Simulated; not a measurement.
# Pt2Si2Tm, a composed functional: a self-consistent calculation at fixed positions

Program: an electronic-structure code (development build), plane waves with its own PAW datasets. The cell is strained, with displaced atoms. It was generated, and needn't be a real material.

## Input

Lengths are in Å, energies in eV and positions fractional. Keys for the starting density, mixing and convergence are left out.

```yaml
crystal:
  lattice:
    - [-0.029436, 4.298433, -0.006562]
    - [4.181395, -0.029436, 0.020555]
    - [2.051383, 2.14235, -4.973694]
  atoms:
    - { symbol: Pt, position: [0.754505, 0.255378, 0.512047] }
    - { symbol: Pt, position: [0.277306, 0.794636, 0.497458] }
    - { symbol: Si, position: [0.363592, 0.385052, 0.250866] }
    - { symbol: Si, position: [0.607881, 0.600215, 0.749924] }
    - { symbol: Tm, position: [0.998743, 0.969046, 0.993795] }
kpoints:
  mp_grid: { grid: [5, 5, 4], shift: [0.0, 0.5, 0.0] }
magnetization:
  spin_polarized: false
scf:
  occupations: { method: fermi_dirac }
  lower_state_search: "off"
hamiltonian:
  pseudopotentials: { kind: paw }
  xc:
    exchange: { pbe: { weight: 1.0, kappa: 1.221, mu: 0.1909 } }
    correlation: pbesol
basis:
  ecutwfc: 420
```

## Result

- Free energy: -39169.4127 eV per cell, -7833.8825 eV per atom (its zero depends on the PAW datasets)
- Energy extrapolated to zero smearing: -39169.1982 eV per cell
- Valence electrons: 67
- k-points at the start of the run: 51
- Spin: not polarised

Electrons near each atom are the smooth valence density's integral over a sphere (radii in Å: Pt 1.40, Si 1.40, Tm 1.40). The spheres may overlap, only waves up to 11 Å⁻¹ are summed, and the values aren't ionic charges.

| Atom | Electrons |
|---|---|
| Pt 1 | 17.25 |
| Pt 2 | 17.24 |
| Si 3 | 3.74 |
| Si 4 | 3.84 |
| Tm 5 | 20.84 |

Long-wave Fourier components of the smooth valence density, as its integral over the cell times exp(-iG·r), in electrons:

| h k l | d, Å | Re | Im |
|---|---|---|---|
| 0 0 1 | 4.981 | -10.1 | 1.65 |
| 1 0 1 | 3.951 | 16.0 | 0.53 |
| 1 0 0 | 3.942 | 13.4 | 0.09 |
| 0 1 0 | 3.869 | 17.8 | 2.83 |
| 0 1 1 | 3.842 | 13.1 | 4.43 |
| 1 -1 0 | 3.018 | -4.12 | -4.12 |
| 1 1 1 | 2.976 | -3.22 | 10.2 |
| 1 0 2 | 2.631 | 15.8 | 1.28 |
| 1 0 -1 | 2.624 | 17.6 | -0.52 |
| 0 1 -1 | 2.613 | 11.9 | 2.70 |
| 1 -1 1 | 2.592 | 32.9 | -1.59 |
| 0 1 2 | 2.588 | 15.3 | 3.81 |
| 1 -1 -1 | 2.571 | 32.2 | -1.58 |
| 1 1 0 | 2.561 | 31.5 | -1.76 |

This state isn't known to be the ground state.
